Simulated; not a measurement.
# CoSn11O24, r2SCAN: a self-consistent calculation at fixed positions

Program: an electronic-structure code (development build), plane waves with its own PAW datasets. The cell is a crystal's, with a point defect. It was generated, and needn't be a real material.

## Input

Lengths are in Å, energies in eV and positions fractional. Keys for the starting density, mixing and convergence are left out.

```yaml
crystal:
  lattice:
    - [4.78831381, 4.78831381, 0.0]
    - [-4.78831381, 4.78831381, 0.0]
    - [0.0, 0.0, 9.48086134]
  atoms:
    - { symbol: Co, position: [0.0, 0.0, 0.0], spin: 5.0 }
    - { symbol: Sn, position: [0.0, 0.0, 0.333333333] }
    - { symbol: Sn, position: [0.0, 0.0, 0.666666667] }
    - { symbol: Sn, position: [0.5, 0.5, 0.0] }
    - { symbol: Sn, position: [0.5, 0.5, 0.333333333] }
    - { symbol: Sn, position: [0.5, 0.5, 0.666666667] }
    - { symbol: Sn, position: [0.5, 0.0, 0.166666667] }
    - { symbol: Sn, position: [0.5, 0.0, 0.5] }
    - { symbol: Sn, position: [0.5, 0.0, 0.833333333] }
    - { symbol: Sn, position: [0.0, 0.5, 0.166666667] }
    - { symbol: Sn, position: [0.0, 0.5, 0.5] }
    - { symbol: Sn, position: [0.0, 0.5, 0.833333333] }
    - { symbol: O, position: [0.30328927, 0.0, 0.0] }
    - { symbol: O, position: [0.304, 0.0, 0.333333333] }
    - { symbol: O, position: [0.304, 0.0, 0.666666667] }
    - { symbol: O, position: [0.804, 0.5, 0.0] }
    - { symbol: O, position: [0.804, 0.5, 0.333333333] }
    - { symbol: O, position: [0.804, 0.5, 0.666666667] }
    - { symbol: O, position: [0.69671073, 0.0, 0.0] }
    - { symbol: O, position: [0.696, 0.0, 0.333333333] }
    - { symbol: O, position: [0.696, 0.0, 0.666666667] }
    - { symbol: O, position: [0.196, 0.5, 0.0] }
    - { symbol: O, position: [0.196, 0.5, 0.333333333] }
    - { symbol: O, position: [0.196, 0.5, 0.666666667] }
    - { symbol: O, position: [0.5, 0.696, 0.166666667] }
    - { symbol: O, position: [0.5, 0.696, 0.5] }
    - { symbol: O, position: [0.5, 0.696, 0.833333333] }
    - { symbol: O, position: [0.0, 0.195542878, 0.166277957] }
    - { symbol: O, position: [0.0, 0.196, 0.5] }
    - { symbol: O, position: [0.0, 0.195542878, 0.833722043] }
    - { symbol: O, position: [0.5, 0.304, 0.166666667] }
    - { symbol: O, position: [0.5, 0.304, 0.5] }
    - { symbol: O, position: [0.5, 0.304, 0.833333333] }
    - { symbol: O, position: [0.0, 0.804457122, 0.166277957] }
    - { symbol: O, position: [0.0, 0.804, 0.5] }
    - { symbol: O, position: [0.0, 0.804457122, 0.833722043] }
kpoints:
  mp_grid: { grid: [3, 3, 2], shift: [0.0, 0.0, 0.5] }
magnetization:
  spin_polarized: true
scf:
  occupations: { method: fermi_dirac }
hamiltonian:
  pseudopotentials: { kind: paw }
  xc: r2scan
basis:
  ecutwfc: 500
```

## Result

- Free energy: -85203.0906 eV per cell, -2366.7525 eV per atom (its zero depends on the PAW datasets)
- Energy extrapolated to zero smearing: -85203.0085 eV per cell
- Valence electrons: 315
- k-points at the start of the run: 9 (the crystal's symmetry wasn't imposed)
- Spin: collinear

Electrons near each atom are the smooth valence density's integral over a sphere (radii in Å: Co 1.39, Sn 1.40, O 0.95). The spheres may overlap, only waves up to 11 Å⁻¹ are summed, and the values aren't ionic charges. The spin moments are the program's own, from other spheres that don't overlap.

| Atom | Electrons | Spin moment, μB |
|---|---|---|
| Co 1 | 16.41 | 2.62 |
| Sn 2 | 12.64 | 0.00 |
| Sn 3 | 12.64 | 0.00 |
| Sn 4 | 12.65 | 0.00 |
| Sn 5 | 12.65 | 0.00 |
| Sn 6 | 12.65 | 0.00 |
| Sn 7 | 12.65 | 0.00 |
| Sn 8 | 12.66 | 0.00 |
| Sn 9 | 12.65 | 0.00 |
| Sn 10 | 12.65 | 0.00 |
| Sn 11 | 12.65 | 0.00 |
| Sn 12 | 12.65 | 0.00 |
| O 13 | 5.72 | 0.12 |
| O 14 | 5.81 | 0.00 |
| O 15 | 5.81 | 0.00 |
| O 16 | 5.80 | 0.00 |
| O 17 | 5.80 | -0.01 |
| O 18 | 5.80 | -0.01 |
| O 19 | 5.72 | 0.12 |
| O 20 | 5.81 | 0.00 |
| O 21 | 5.81 | 0.00 |
| O 22 | 5.80 | 0.00 |
| O 23 | 5.80 | -0.01 |
| O 24 | 5.80 | -0.01 |
| O 25 | 5.81 | 0.01 |
| O 26 | 5.81 | 0.00 |
| O 27 | 5.81 | 0.01 |
| O 28 | 5.72 | 0.06 |
| O 29 | 5.81 | 0.00 |
| O 30 | 5.72 | 0.06 |
| O 31 | 5.81 | 0.01 |
| O 32 | 5.81 | 0.00 |
| O 33 | 5.81 | 0.01 |
| O 34 | 5.72 | 0.06 |
| O 35 | 5.81 | 0.00 |
| O 36 | 5.72 | 0.06 |

Long-wave Fourier components of the smooth valence density, as its integral over the cell times exp(-iG·r), in electrons:

| h k l | d, Å | Re | Im |
|---|---|---|---|
| 0 0 1 | 9.481 | 3.39 | 0.00 |
| 0 1 0 | 6.772 | 3.60 | 0.00 |
| 1 0 0 | 6.772 | 3.59 | 0.00 |
| 0 1 1 | 5.511 | 3.72 | 0.00 |
| 0 1 -1 | 5.511 | 3.72 | 0.00 |
| 1 0 1 | 5.511 | 3.83 | 0.00 |
| 1 0 -1 | 5.511 | 3.83 | 0.00 |
| 1 1 0 | 4.788 | 3.95 | 0.00 |
| 1 -1 0 | 4.788 | 3.95 | 0.00 |
| 0 0 2 | 4.740 | 4.01 | 0.00 |
| 1 1 1 | 4.274 | 4.04 | 0.00 |
| 1 1 -1 | 4.274 | 4.04 | 0.00 |
| 1 -1 1 | 4.274 | 4.04 | 0.00 |
| 1 -1 -1 | 4.274 | 4.04 | 0.00 |

This state isn't known to be the ground state.
